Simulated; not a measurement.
# TbMg, PBE: a self-consistent calculation at fixed positions

Program: an electronic-structure code (development build), plane waves with its own PAW datasets. The cell is a known structure type with other elements put in, then strained and with its atoms displaced. It was generated, and needn't be a real material.

## Input

Lengths are in Å, energies in eV and positions fractional. Keys for the starting density, mixing and convergence are left out.

```yaml
crystal:
  lattice:
    - [3.848005, 0.074803, -0.032745]
    - [0.074803, 3.944328, 0.053596]
    - [-0.032745, 0.053596, 3.905882]
  atoms:
    - { symbol: Tb, position: [0.975844, 0.965567, 0.972116] }
    - { symbol: Mg, position: [0.49752, 0.523459, 0.467721] }
kpoints:
  mp_grid: { grid: [5, 5, 5], shift: [0.0, 0.0, 0.5] }
magnetization:
  spin_polarized: false
scf:
  occupations: { method: fermi_dirac }
  lower_state_search: "off"
hamiltonian:
  pseudopotentials: { kind: paw }
  xc: pbe
basis:
  ecutwfc: 420
```

## Result

- Free energy: -11862.6731 eV per cell, -5931.3365 eV per atom (its zero depends on the PAW datasets)
- Energy extrapolated to zero smearing: -11862.2421 eV per cell
- Valence electrons: 29
- k-points at the start of the run: 63
- Spin: not polarised

Electrons near each atom are the smooth valence density's integral over a sphere (radii in Å: Tb 1.40, Mg 1.40). The spheres may overlap, only waves up to 11 Å⁻¹ are summed, and the values aren't ionic charges.

| Atom | Electrons |
|---|---|
| Tb 1 | 16.82 |
| Mg 2 | 8.92 |

Long-wave Fourier components of the smooth valence density, as its integral over the cell times exp(-iG·r), in electrons:

| h k l | d, Å | Re | Im |
|---|---|---|---|
| 0 1 0 | 3.941 | 5.64 | 4.16 |
| 0 0 1 | 3.904 | 5.79 | 0.80 |
| 1 0 0 | 3.845 | 5.61 | 1.94 |
| 0 1 1 | 2.813 | 17.1 | 4.60 |
| 1 1 0 | 2.807 | 17.1 | 3.08 |
| 1 0 -1 | 2.764 | 17.6 | -1.52 |
| 0 1 -1 | 2.736 | 17.2 | -1.87 |
| 1 0 1 | 2.716 | 16.8 | 4.92 |
| 1 -1 0 | 2.700 | 17.3 | 0.40 |
| 1 1 1 | 2.287 | 1.75 | 4.33 |
| 1 1 -1 | 2.272 | 3.19 | 3.77 |
| 1 -1 -1 | 2.254 | 2.71 | -1.91 |
| 1 -1 1 | 2.189 | 3.10 | -1.19 |
| 0 2 0 | 1.970 | 12.4 | 1.55 |

This state isn't known to be the ground state.
